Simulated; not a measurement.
# GaMo4Se8, r2SCAN: a self-consistent calculation at fixed positions

Program: an electronic-structure code (development build), plane waves with its own PAW datasets. The cell is a known structure type with other elements put in, at an estimated volume. It was generated, and needn't be a real material.

## Input

Lengths are in Å, energies in eV and positions fractional. Keys for the starting density, mixing and convergence are left out.

```yaml
crystal:
  lattice:
    - [0.0, 5.06345, 5.06345]
    - [5.06345, 0.0, 5.06345]
    - [5.06345, 5.06345, 0.0]
  atoms:
    - { symbol: Ga, position: [0.0, 0.0, 0.0] }
    - { symbol: Mo, position: [0.6034, 0.6034, 0.6034] }
    - { symbol: Mo, position: [0.1898, 0.6034, 0.6034] }
    - { symbol: Mo, position: [0.6034, 0.6034, 0.1898] }
    - { symbol: Mo, position: [0.6034, 0.1898, 0.6034] }
    - { symbol: Se, position: [0.3678, 0.3678, 0.3678] }
    - { symbol: Se, position: [0.8966, 0.3678, 0.3678] }
    - { symbol: Se, position: [0.3678, 0.3678, 0.8966] }
    - { symbol: Se, position: [0.3678, 0.8966, 0.3678] }
    - { symbol: Se, position: [0.8637, 0.8637, 0.8637] }
    - { symbol: Se, position: [0.4089, 0.8637, 0.8637] }
    - { symbol: Se, position: [0.8637, 0.8637, 0.4089] }
    - { symbol: Se, position: [0.8637, 0.4089, 0.8637] }
kpoints:
  mp_grid: { grid: [3, 3, 3], shift: [0.0, 0.0, 0.0] }
magnetization:
  spin_polarized: false
scf:
  occupations: { method: fermi_dirac }
  lower_state_search: "off"
hamiltonian:
  pseudopotentials: { kind: paw }
  xc: r2scan
basis:
  ecutwfc: 500
```

## Result

- Free energy: -67494.3719 eV per cell, -5191.8748 eV per atom (its zero depends on the PAW datasets)
- Energy extrapolated to zero smearing: -67494.2574 eV per cell
- Valence electrons: 197
- k-points at the start of the run: 4
- Spin: not polarised

Electrons near each atom are the smooth valence density's integral over a sphere (radii in Å: Ga 1.40, Mo 1.40, Se 1.40). The spheres may overlap, only waves up to 11 Å⁻¹ are summed, and the values aren't ionic charges.

| Atom | Electrons |
|---|---|
| Ga 1 | 12.22 |
| Mo 2 | 12.90 |
| Mo 3 | 12.90 |
| Mo 4 | 12.90 |
| Mo 5 | 12.90 |
| Se 6 | 15.38 |
| Se 7 | 15.38 |
| Se 8 | 15.38 |
| Se 9 | 15.38 |
| Se 10 | 15.23 |
| Se 11 | 15.23 |
| Se 12 | 15.23 |
| Se 13 | 15.23 |

Long-wave Fourier components of the smooth valence density, as its integral over the cell times exp(-iG·r), in electrons:

| h k l | d, Å | Re | Im |
|---|---|---|---|
| 0 0 1 | 5.847 | -13.7 | 12.0 |
| 0 1 0 | 5.847 | -13.7 | 12.0 |
| 1 0 0 | 5.847 | -13.7 | 12.0 |
| 1 1 1 | 5.847 | -13.7 | -12.0 |
| 0 1 1 | 5.063 | 10.4 | 0.00 |
| 1 0 1 | 5.063 | 10.4 | 0.00 |
| 1 1 0 | 5.063 | 10.4 | 0.00 |
| 1 2 1 | 3.580 | 13.8 | 0.00 |
| 2 1 1 | 3.580 | 13.8 | 0.00 |
| 0 1 -1 | 3.580 | 13.8 | 0.00 |
| 1 0 -1 | 3.580 | 13.8 | 0.00 |
| 1 1 2 | 3.580 | 13.8 | 0.00 |
| 1 -1 0 | 3.580 | 13.8 | 0.00 |
| 0 1 2 | 3.053 | 16.5 | 9.82 |

This state isn't known to be the ground state.
